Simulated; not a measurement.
# F6CdPtH, HSE06: a self-consistent calculation at fixed positions

Program: an electronic-structure code (development build), plane waves with its own PAW datasets. The cell is a crystal's, with a point defect. It was generated, and needn't be a real material.

## Input

Lengths are in Å, energies in eV and positions fractional. Keys for the starting density, mixing and convergence are left out.

```yaml
crystal:
  lattice:
    - [5.269988, 0.00064, -0.002595]
    - [-2.634439, 4.543645, 0.009292]
    - [-2.63728, 1.523126, 5.019954]
  atoms:
    - { symbol: F, position: [0.212353, 0.070615, 0.763547] }
    - { symbol: F, position: [0.918964, 0.374999, 0.78831] }
    - { symbol: F, position: [0.614429, 0.759406, 0.793155] }
    - { symbol: F, position: [0.753147, 0.912329, 0.210072] }
    - { symbol: F, position: [0.105425, 0.64179, 0.225363] }
    - { symbol: F, position: [0.348306, 0.229622, 0.218387] }
    - { symbol: Cd, position: [0.502309, 0.509384, 0.516303] }
    - { symbol: Pt, position: [0.020413, 0.97501, 0.010066] }
    - { symbol: H, position: [0.20867, 0.769316, 0.565752] }
kpoints:
  mp_grid: { grid: [3, 3, 2], shift: [0, 0, 0] }
magnetization:
  spin_polarized: false
scf:
  occupations: { method: fermi_dirac }
hamiltonian:
  pseudopotentials: { kind: paw }
  xc: hse06
basis:
  ecutwfc: 420
```

## Result

The hybrid ran on the mesh above. Its free energy and density were then corrected to a 4×4×4 mesh, by adding the change that a PBE run showed between the two meshes.

- Free energy: -25640.4302 eV per cell, -2848.9367 eV per atom (its zero depends on the PAW datasets)
- Valence electrons: 81
- k-points at the start of the run: 10
- Spin: not polarised

Electrons near each atom are the smooth valence density's integral over a sphere (radii in Å: F 0.96, Cd 1.40, Pt 1.40, H 0.66). The spheres may overlap, only waves up to 11 Å⁻¹ are summed, and the values aren't ionic charges.

| Atom | Electrons |
|---|---|
| F 1 | 6.78 |
| F 2 | 6.69 |
| F 3 | 6.73 |
| F 4 | 6.70 |
| F 5 | 6.87 |
| F 6 | 6.77 |
| Cd 7 | 18.45 |
| Pt 8 | 17.78 |
| H 9 | 0.41 |

Long-wave Fourier components of the smooth valence density, as its integral over the cell times exp(-iG·r), in electrons:

| h k l | d, Å | Re | Im |
|---|---|---|---|
| 0 0 1 | 5.016 | 4.68 | 1.09 |
| 1 -1 -1 | 4.366 | 0.58 | -3.16 |
| 1 0 0 | 4.365 | 1.19 | -3.73 |
| 0 1 0 | 4.346 | 1.22 | 4.80 |
| 1 0 -1 | 3.898 | 31.2 | 1.48 |
| 0 1 1 | 3.896 | 30.6 | -1.58 |
| 1 -1 0 | 3.894 | 30.4 | -1.73 |
| 1 -1 -2 | 2.905 | 21.6 | 2.36 |
| 1 0 1 | 2.903 | 20.3 | -1.22 |
| 0 1 -1 | 2.893 | 21.1 | 3.28 |
| 2 -1 -1 | 2.635 | 5.95 | -2.71 |
| 1 1 0 | 2.627 | 8.93 | -2.20 |
| 1 -2 -1 | 2.626 | 6.34 | -1.89 |
| 0 1 2 | 2.513 | -5.18 | 1.24 |

This state isn't known to be the ground state.
